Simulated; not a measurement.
# Li4P2N2, r2SCAN: a self-consistent calculation at fixed positions

Program: an electronic-structure code (development build), plane waves with its own PAW datasets. The cell is a known structure type with other elements put in, at an estimated volume. It was generated, and needn't be a real material.

## Input

Lengths are in Å, energies in eV and positions fractional. Keys for the starting density, mixing and convergence are left out.

```yaml
crystal:
  lattice:
    - [1.991681, 3.449691, 0.0]
    - [-1.991681, 3.449691, 0.0]
    - [0.0, 0.0, 7.606303]
  atoms:
    - { symbol: Li, position: [0.3333, 0.3334, 0.58] }
    - { symbol: Li, position: [0.6667, 0.6666, 0.42] }
    - { symbol: Li, position: [0.3333, 0.3334, 0.88] }
    - { symbol: Li, position: [0.6667, 0.6666, 0.12] }
    - { symbol: P, position: [0.3333, 0.3334, 0.24] }
    - { symbol: P, position: [0.6667, 0.6666, 0.76] }
    - { symbol: "N", position: [0.0, 0.0, 0.229] }
    - { symbol: "N", position: [0.0, 0.0, 0.771] }
kpoints:
  mp_grid: { grid: [5, 5, 3], shift: [0.0, 0.0, 0.0] }
magnetization:
  spin_polarized: false
scf:
  occupations: { method: fermi_dirac, width: 0.0633 }
  lower_state_search: "off"
hamiltonian:
  pseudopotentials: { kind: paw }
  xc: r2scan
basis:
  ecutwfc: 500
```

## Result

- Free energy: -3104.9859 eV per cell, -388.1232 eV per atom (its zero depends on the PAW datasets)
- Energy extrapolated to zero smearing: -3104.9649 eV per cell
- Valence electrons: 32
- k-points at the start of the run: 24
- Spin: not polarised

Electrons near each atom are the smooth valence density's integral over a sphere (radii in Å: Li 1.40, P 1.39, N 1.02). The spheres may overlap, only waves up to 11 Å⁻¹ are summed, and the values aren't ionic charges.

| Atom | Electrons |
|---|---|
| Li 1 | 2.74 |
| Li 2 | 2.74 |
| Li 3 | 2.91 |
| Li 4 | 2.91 |
| P 5 | 4.38 |
| P 6 | 4.38 |
| N 7 | 4.45 |
| N 8 | 4.45 |

Long-wave Fourier components of the smooth valence density, as its integral over the cell times exp(-iG·r), in electrons:

| h k l | d, Å | Re | Im |
|---|---|---|---|
| 0 0 1 | 7.606 | 1.02 | 0.00 |
| 0 0 2 | 3.803 | -10.0 | 0.00 |
| 0 1 0 | 3.450 | 1.29 | 0.00 |
| 1 1 0 | 3.450 | 1.30 | 0.00 |
| 1 0 0 | 3.450 | 1.30 | 0.00 |
| 0 1 1 | 3.142 | 1.50 | 0.00 |
| 0 1 -1 | 3.142 | 0.71 | 0.00 |
| 1 1 1 | 3.142 | 0.71 | 0.00 |
| 1 1 -1 | 3.142 | 1.50 | 0.00 |
| 1 0 1 | 3.142 | 1.50 | 0.00 |
| 1 0 -1 | 3.142 | 0.71 | 0.00 |
| 0 1 2 | 2.555 | -5.04 | 0.00 |
| 0 1 -2 | 2.555 | -5.63 | 0.00 |
| 1 0 2 | 2.555 | -5.04 | 0.00 |

This state isn't known to be the ground state.
